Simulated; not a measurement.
# Sr2N4C2, a composed functional: a self-consistent calculation at fixed positions

Program: an electronic-structure code (development build), plane waves with its own PAW datasets. The cell is a slab in vacuum. It was generated, and needn't be a real material.

## Input

Lengths are in Å, energies in eV and positions fractional. Keys for the starting density, mixing and convergence are left out.

```yaml
crystal:
  lattice:
    - [4.003062, 0.0, 0.0]
    - [1.975069, -3.502465, 0.0]
    - [0.0, 0.0, 25.48425442]
  atoms:
    - { symbol: Sr, position: [0.369463, 0.351721, 0.38089566] }
    - { symbol: Sr, position: [0.018985, 0.935601, 0.57020501] }
    - { symbol: "N", position: [0.043712, 0.028123, 0.33353929] }
    - { symbol: "N", position: [0.696639, 0.619132, 0.52105749] }
    - { symbol: "N", position: [0.699184, 0.651825, 0.42951226] }
    - { symbol: "N", position: [0.348408, 0.248221, 0.62012677] }
    - { symbol: C, position: [0.691608, 0.639684, 0.47595474] }
    - { symbol: C, position: [0.341589, 0.232986, 0.66646072] }
kpoints:
  mp_grid: { grid: [5, 5, 1], shift: [0.0, 0.0, 0.0] }
magnetization:
  spin_polarized: false
scf:
  occupations: { method: fermi_dirac }
  lower_state_search: "off"
hamiltonian:
  pseudopotentials: { kind: paw }
  xc: { exchange: rpbe, correlation: pbe }
efield:
  axis: 3
  dipole_correction: true
basis:
  ecutwfc: 420
```

## Result

- Free energy: -9148.4306 eV per cell, -1143.5538 eV per atom (its zero depends on the PAW datasets)
- Energy extrapolated to zero smearing: -9148.2812 eV per cell
- Valence electrons: 48
- k-points at the start of the run: 13
- Spin: not polarised

Electrons near each atom are the smooth valence density's integral over a sphere (radii in Å: Sr 1.40, N 1.02, C 1.06). The spheres may overlap, only waves up to 11 Å⁻¹ are summed, and the values aren't ionic charges.

| Atom | Electrons |
|---|---|
| Sr 1 | 8.09 |
| Sr 2 | 8.04 |
| N 3 | 4.35 |
| N 4 | 5.54 |
| N 5 | 5.45 |
| N 6 | 5.40 |
| C 7 | 5.74 |
| C 8 | 4.36 |

Long-wave Fourier components of the smooth valence density, as the integral over the cell of the density times exp(-iG·r), in electrons:

| h k l | d, Å | Re | Im |
|---|---|---|---|
| 0 0 1 | 25.484 | -37.5 | -2.02 |
| 0 0 2 | 12.742 | 14.0 | 1.85 |
| 0 0 3 | 8.495 | 6.05 | 0.80 |
| 0 0 4 | 6.371 | -12.1 | -4.02 |
| 0 0 5 | 5.097 | 6.85 | 5.48 |
| 0 0 6 | 4.247 | 0.03 | -4.36 |
| 0 0 7 | 3.641 | -1.98 | 1.92 |
| 0 1 0 | 3.502 | -0.99 | -1.55 |
| 1 0 0 | 3.487 | -1.80 | -1.20 |
| 0 1 1 | 3.470 | 4.09 | 0.51 |
| 0 1 -1 | 3.470 | 0.56 | -4.01 |
| 1 1 0 | 3.464 | -3.07 | -0.38 |
| 1 0 1 | 3.455 | 3.86 | -2.54 |
| 1 0 -1 | 3.455 | -0.56 | -1.39 |

This state isn't known to be the ground state.
